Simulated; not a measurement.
# Re8Sc4, a composed functional: a self-consistent calculation at fixed positions

Program: an electronic-structure code (development build), plane waves with its own PAW datasets. The cell matches entry 1522214 of the Crystallography Open Database, at 1.000 times its volume per atom.

## Input

Lengths are in Å, energies in eV and positions fractional. Keys for the starting density, mixing and convergence are left out.

```yaml
crystal:
  lattice:
    - [5.270822, 0.0, 0.0]
    - [-2.635411, 4.564666, 0.0]
    - [0.0, 0.0, 8.59171]
  atoms:
    - { symbol: Re, position: [0.0, 0.0, 0.0] }
    - { symbol: Re, position: [0.0, 0.0, 0.5] }
    - { symbol: Sc, position: [0.3333, 0.6667, 0.063] }
    - { symbol: Sc, position: [0.6666, 0.3333, 0.563] }
    - { symbol: Sc, position: [0.3333, 0.6667, 0.437] }
    - { symbol: Sc, position: [0.6667, 0.3334, 0.937] }
    - { symbol: Re, position: [0.833, 0.666, 0.25] }
    - { symbol: Re, position: [0.167, 0.833, 0.75] }
    - { symbol: Re, position: [0.334, 0.167, 0.25] }
    - { symbol: Re, position: [0.167, 0.334, 0.75] }
    - { symbol: Re, position: [0.833, 0.167, 0.25] }
    - { symbol: Re, position: [0.666, 0.833, 0.75] }
kpoints:
  mp_grid: { grid: [4, 4, 2], shift: [0.0, 0.0, 0.0] }
magnetization:
  spin_polarized: false
scf:
  occupations: { method: fermi_dirac }
  lower_state_search: "off"
hamiltonian:
  pseudopotentials: { kind: paw }
  xc: { exchange: { rpw86: 0.38, slater: 0.62 }, correlation: lda }
basis:
  ecutwfc: 420
```

## Result

- Free energy: -94638.5027 eV per cell, -7886.5419 eV per atom (its zero depends on the PAW datasets)
- Energy extrapolated to zero smearing: -94638.3312 eV per cell
- Valence electrons: 164
- k-points at the start of the run: 14
- Spin: not polarised

Electrons near each atom are the smooth valence density's integral over a sphere (radii in Å: Re 1.40, Sc 1.40). The spheres may overlap, only waves up to 11 Å⁻¹ are summed, and the values aren't ionic charges.

| Atom | Electrons |
|---|---|
| Re 1 | 13.92 |
| Re 2 | 13.92 |
| Sc 3 | 9.63 |
| Sc 4 | 9.63 |
| Sc 5 | 9.63 |
| Sc 6 | 9.63 |
| Re 7 | 13.92 |
| Re 8 | 13.92 |
| Re 9 | 13.92 |
| Re 10 | 13.92 |
| Re 11 | 13.92 |
| Re 12 | 13.92 |

Long-wave Fourier components of the smooth valence density, as its integral over the cell times exp(-iG·r), in electrons:

| h k l | d, Å | Re | Im |
|---|---|---|---|
| 0 1 0 | 4.565 | 17.2 | 0.00 |
| 1 0 0 | 4.565 | 17.2 | 0.00 |
| 1 -1 0 | 4.565 | 17.2 | -0.01 |
| 0 0 2 | 4.296 | -21.2 | 0.00 |
| 0 1 1 | 4.031 | -7.96 | 0.00 |
| 0 1 -1 | 4.031 | 7.95 | 0.00 |
| 1 0 1 | 4.031 | 7.96 | 0.00 |
| 1 0 -1 | 4.031 | -7.95 | 0.00 |
| 1 -1 1 | 4.031 | -7.95 | 0.00 |
| 1 -1 -1 | 4.031 | 7.95 | 0.00 |
| 0 1 2 | 3.128 | -0.43 | 0.00 |
| 0 1 -2 | 3.128 | -0.43 | 0.00 |
| 1 0 2 | 3.128 | -0.43 | 0.00 |
| 1 0 -2 | 3.128 | -0.43 | 0.00 |

This state isn't known to be the ground state.
